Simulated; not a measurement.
# TbO3V, a composed functional: a self-consistent calculation at fixed positions

Program: an electronic-structure code (development build), plane waves with its own PAW datasets. The cell is a known structure type with other elements put in, at an estimated volume. It was generated, and needn't be a real material.

## Input

Lengths are in Å, energies in eV and positions fractional. Keys for the starting density, mixing and convergence are left out.

```yaml
crystal:
  lattice:
    - [3.840051, 0.0, 0.0]
    - [0.0, 3.840051, 0.0]
    - [0.0, 0.0, 3.840051]
  atoms:
    - { symbol: Tb, position: [0.0, 0.0, 0.0] }
    - { symbol: O, position: [0.5, 0.5, 0.0] }
    - { symbol: O, position: [0.0, 0.5, 0.5] }
    - { symbol: O, position: [0.5, 0.0, 0.5] }
    - { symbol: V, position: [0.5, 0.5, 0.5] }
kpoints:
  mp_grid: { grid: [3, 3, 3], shift: [0, 0, 0] }
magnetization:
  spin_polarized: false
scf:
  occupations: { method: methfessel_paxton, width: 0.1662 }
hamiltonian:
  pseudopotentials: { kind: paw }
  xc:
    exchange: hjs_pbesol
    correlation: pbesol
    exx: { coeff: 0.153, omega: 0.219 }
basis:
  ecutwfc: 420
```

## Result

The hybrid ran on the mesh above. Its free energy and density were then corrected to a 5×5×5 mesh, by adding the change that a PBEsol run showed between the two meshes.

- Free energy: -14429.8186 eV per cell, -2885.9637 eV per atom (its zero depends on the PAW datasets)
- Valence electrons: 50
- Spin: not polarised

Electrons near each atom are the smooth valence density's integral over a sphere (radii in Å: Tb 1.40, O 0.95, V 1.40). The spheres may overlap, only waves up to 11 Å⁻¹ are summed, and the values aren't ionic charges.

| Atom | Electrons |
|---|---|
| Tb 1 | 16.68 |
| O 2 | 5.75 |
| O 3 | 5.75 |
| O 4 | 5.75 |
| V 5 | 13.60 |

Long-wave Fourier components of the smooth valence density, as the integral over the cell of the density times exp(-iG·r), in electrons:

| h k l | d, Å | Re | Im |
|---|---|---|---|
| 0 0 1 | 3.840 | -1.04 | 0.00 |
| 0 1 0 | 3.840 | -1.05 | 0.00 |
| 1 0 0 | 3.840 | -1.08 | 0.00 |
| 0 1 1 | 2.715 | 14.2 | 0.00 |
| 0 1 -1 | 2.715 | 14.2 | 0.00 |
| 1 0 1 | 2.715 | 14.1 | 0.00 |
| 1 0 -1 | 2.715 | 14.1 | 0.00 |
| 1 1 0 | 2.715 | 14.2 | 0.00 |
| 1 -1 0 | 2.715 | 14.2 | 0.00 |
| 1 1 1 | 2.217 | 12.8 | 0.00 |
| 1 1 -1 | 2.217 | 12.8 | 0.00 |
| 1 -1 1 | 2.217 | 12.8 | 0.00 |
| 1 -1 -1 | 2.217 | 12.8 | 0.00 |
| 0 0 2 | 1.920 | 21.1 | 0.00 |

A later search on this cell and these settings reached a state 57 meV per atom lower, so the state above isn't the ground state. Spin polarisation was switched off, and a magnetic state may lie much lower.
